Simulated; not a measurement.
# Nd2Si2Ru2, PBE +U: a self-consistent calculation at fixed positions

Program: an electronic-structure code (development build), plane waves with its own PAW datasets. The cell is strained, with displaced atoms. It was generated, and needn't be a real material.

## Input

Lengths are in Å, energies in eV and positions fractional. Keys for the starting density, mixing and convergence are left out.

```yaml
crystal:
  lattice:
    - [4.226511, 0.020224, 0.068842]
    - [0.020224, 4.098134, 0.005705]
    - [0.111653, 0.009253, 6.943881]
  atoms:
    - { symbol: Nd, position: [0.183451, 0.275738, 0.681609], spin: 3.0 }
    - { symbol: Nd, position: [0.6949, 0.717723, 0.319088], spin: 3.0 }
    - { symbol: Si, position: [0.276457, 0.243802, 0.151699] }
    - { symbol: Si, position: [0.783203, 0.731681, 0.837871] }
    - { symbol: Ru, position: [0.701603, 0.224102, 0.002587], spin: 2.0 }
    - { symbol: Ru, position: [0.257478, 0.766331, 0.994896], spin: 2.0 }
kpoints:
  mp_grid: { grid: [4, 5, 3], shift: [0.0, 0.5, 0.5] }
magnetization:
  spin_polarized: true
scf:
  occupations: { method: fermi_dirac, width: 0.0222 }
hamiltonian:
  pseudopotentials: { kind: paw }
  xc: pbe
  hubbard:
    projectors: all-electron-ortho-atomic
    sites: [{ species: Nd, l: f, u_eff: 6.14 }]
basis:
  ecutwfc: 420
```

## Result

- Free energy: -27692.0276 eV per cell, -4615.3379 eV per atom (its zero depends on the PAW datasets)
- Energy extrapolated to zero smearing: -27692.0243 eV per cell
- Valence electrons: 68
- k-points at the start of the run: 31
- Spin: collinear
- Total spin moment of the cell: about 6.6 μB

Electrons near each atom are the smooth valence density's integral over a sphere (radii in Å: Nd 1.40, Si 1.40, Ru 1.40). The spheres may overlap, only waves up to 11 Å⁻¹ are summed, and the values aren't ionic charges. The spin moments are the program's own, from other spheres that don't overlap.

| Atom | Electrons | Spin moment, μB |
|---|---|---|
| Nd 1 | 11.58 | 3.03 |
| Nd 2 | 11.54 | 3.07 |
| Si 3 | 4.45 | -0.01 |
| Si 4 | 4.03 | -0.01 |
| Ru 5 | 15.78 | -0.02 |
| Ru 6 | 15.68 | -0.02 |

Long-wave Fourier components of the smooth valence density, as its integral over the cell times exp(-iG·r), in electrons:

| h k l | d, Å | Re | Im |
|---|---|---|---|
| 0 0 1 | 6.941 | 22.7 | 0.37 |
| 1 0 0 | 4.225 | -3.56 | -0.32 |
| 0 1 0 | 4.098 | -0.20 | 0.00 |
| 1 0 1 | 3.662 | 7.12 | 5.41 |
| 1 0 -1 | 3.558 | -15.2 | -6.69 |
| 0 1 1 | 3.533 | 14.8 | 0.04 |
| 0 1 -1 | 3.525 | -6.61 | -0.09 |
| 0 0 2 | 3.471 | 10.4 | 0.28 |
| 1 1 0 | 2.956 | 4.28 | -1.71 |
| 1 -1 0 | 2.927 | -5.39 | 1.78 |
| 1 1 1 | 2.744 | 19.0 | 4.14 |
| 1 0 2 | 2.725 | -11.9 | -3.40 |
| 1 -1 1 | 2.717 | -23.0 | -4.52 |
| 1 1 -1 | 2.696 | 21.1 | 5.05 |

This state isn't known to be the ground state. An open f shell has many self-consistent states, and a run often ends in a higher one.
